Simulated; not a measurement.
# PrEr, a composed functional: a self-consistent calculation at fixed positions

Program: an electronic-structure code (development build), plane waves with its own PAW datasets. The cell is a known structure type with other elements put in, at an estimated volume. It was generated, and needn't be a real material.

## Input

Lengths are in Å, energies in eV and positions fractional. Keys for the starting density, mixing and convergence are left out.

```yaml
crystal:
  lattice:
    - [3.712098, 0.0, 0.0]
    - [0.0, 3.712098, 0.0]
    - [0.0, 0.0, 3.712098]
  atoms:
    - { symbol: Pr, position: [0.5, 0.5, 0.5] }
    - { symbol: Er, position: [0.0, 0.0, 0.0] }
kpoints:
  mp_grid: { grid: [5, 5, 5], shift: [0.0, 0.0, 0.0] }
magnetization:
  spin_polarized: false
scf:
  occupations: { method: gaussian, width: 0.0459 }
  lower_state_search: standard
hamiltonian:
  pseudopotentials: { kind: paw }
  xc: { exchange: r2scan, correlation: pbe }
basis:
  ecutwfc: 500
```

## Result

- Free energy: -19040.2375 eV per cell, -9520.1188 eV per atom (its zero depends on the PAW datasets)
- Energy extrapolated to zero smearing: -19040.2274 eV per cell
- Valence electrons: 35
- k-points at the start of the run: 63 (the crystal's symmetry wasn't imposed)
- Spin: not polarised

Electrons near each atom are the smooth valence density's integral over a sphere (radii in Å: Pr 1.40, Er 1.40). The spheres may overlap, only waves up to 11 Å⁻¹ are summed, and the values aren't ionic charges.

| Atom | Electrons |
|---|---|
| Pr 1 | 10.63 |
| Er 2 | 20.18 |

Long-wave Fourier components of the smooth valence density, as its integral over the cell times exp(-iG·r), in electrons:

| h k l | d, Å | Re | Im |
|---|---|---|---|
| 0 0 1 | 3.712 | 9.16 | 0.00 |
| 0 1 0 | 3.712 | 9.16 | 0.00 |
| 1 0 0 | 3.712 | 9.16 | 0.00 |
| 0 1 1 | 2.625 | 17.6 | 0.00 |
| 0 1 -1 | 2.625 | 17.6 | 0.00 |
| 1 0 1 | 2.625 | 17.6 | 0.00 |
| 1 0 -1 | 2.625 | 17.6 | 0.00 |
| 1 1 0 | 2.625 | 17.6 | 0.00 |
| 1 -1 0 | 2.625 | 17.6 | 0.00 |
| 1 1 1 | 2.143 | 8.13 | 0.00 |
| 1 1 -1 | 2.143 | 8.13 | 0.00 |
| 1 -1 1 | 2.143 | 8.13 | 0.00 |
| 1 -1 -1 | 2.143 | 8.13 | 0.00 |
| 0 0 2 | 1.856 | 11.3 | 0.00 |

This state isn't known to be the ground state.
